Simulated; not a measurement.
# CdGe2Te4, r2SCAN: a self-consistent calculation at fixed positions

Program: an electronic-structure code (development build), plane waves with its own PAW datasets. The cell is a known structure type with other elements put in, then strained and with its atoms displaced. It was generated, and needn't be a real material.

## Input

Lengths are in Å, energies in eV and positions fractional. Keys for the starting density, mixing and convergence are left out.

```yaml
crystal:
  lattice:
    - [0.043415, 6.022342, -0.003941]
    - [6.087388, 0.043415, -0.071981]
    - [3.135161, 3.036698, -5.908523]
  atoms:
    - { symbol: Cd, position: [0.996692, 0.984459, 0.976941] }
    - { symbol: Ge, position: [0.785895, 0.240364, 0.513038] }
    - { symbol: Ge, position: [0.493933, 0.487325, 0.001012] }
    - { symbol: Te, position: [0.395686, 0.401914, 0.767756] }
    - { symbol: Te, position: [0.609054, 0.146369, 0.243633] }
    - { symbol: Te, position: [0.868508, 0.837024, 0.75046] }
    - { symbol: Te, position: [0.113315, 0.591126, 0.25104] }
kpoints:
  mp_grid: { grid: [4, 4, 3], shift: [0.0, 0.5, 0.5] }
magnetization:
  spin_polarized: false
scf:
  occupations: { method: fermi_dirac }
  lower_state_search: "off"
hamiltonian:
  pseudopotentials: { kind: paw }
  xc: r2scan
basis:
  ecutwfc: 500
```

## Result

- Free energy: -44850.8812 eV per cell, -6407.2687 eV per atom (its zero depends on the PAW datasets)
- Energy extrapolated to zero smearing: -44850.8327 eV per cell
- Valence electrons: 112
- k-points at the start of the run: 24
- Spin: not polarised

Electrons near each atom are the smooth valence density's integral over a sphere (radii in Å: Cd 1.40, Ge 1.40, Te 1.40). The spheres may overlap, only waves up to 11 Å⁻¹ are summed, and the values aren't ionic charges.

| Atom | Electrons |
|---|---|
| Cd 1 | 18.86 |
| Ge 2 | 13.11 |
| Ge 3 | 13.48 |
| Te 4 | 14.29 |
| Te 5 | 14.23 |
| Te 6 | 14.35 |
| Te 7 | 14.36 |

Long-wave Fourier components of the smooth valence density, as its integral over the cell times exp(-iG·r), in electrons:

| h k l | d, Å | Re | Im |
|---|---|---|---|
| 0 0 1 | 5.869 | 19.5 | 3.40 |
| 0 1 1 | 5.456 | -2.87 | 13.3 |
| 1 0 1 | 5.360 | -2.26 | -10.7 |
| 1 0 0 | 5.356 | 6.11 | 13.0 |
| 0 1 0 | 5.351 | -1.15 | -11.1 |
| 1 1 1 | 4.311 | 16.7 | 13.2 |
| 1 -1 0 | 4.250 | 16.5 | -1.55 |
| 1 1 2 | 3.504 | 34.7 | -36.7 |
| 1 -1 -1 | 3.469 | 35.1 | -47.2 |
| 1 1 0 | 3.446 | 32.6 | 42.0 |
| 1 -1 1 | 3.417 | 36.0 | 37.9 |
| 0 1 2 | 3.327 | 7.86 | -8.17 |
| 1 0 2 | 3.283 | 10.4 | 11.2 |
| 1 0 -1 | 3.280 | 2.97 | -11.5 |

This state isn't known to be the ground state.
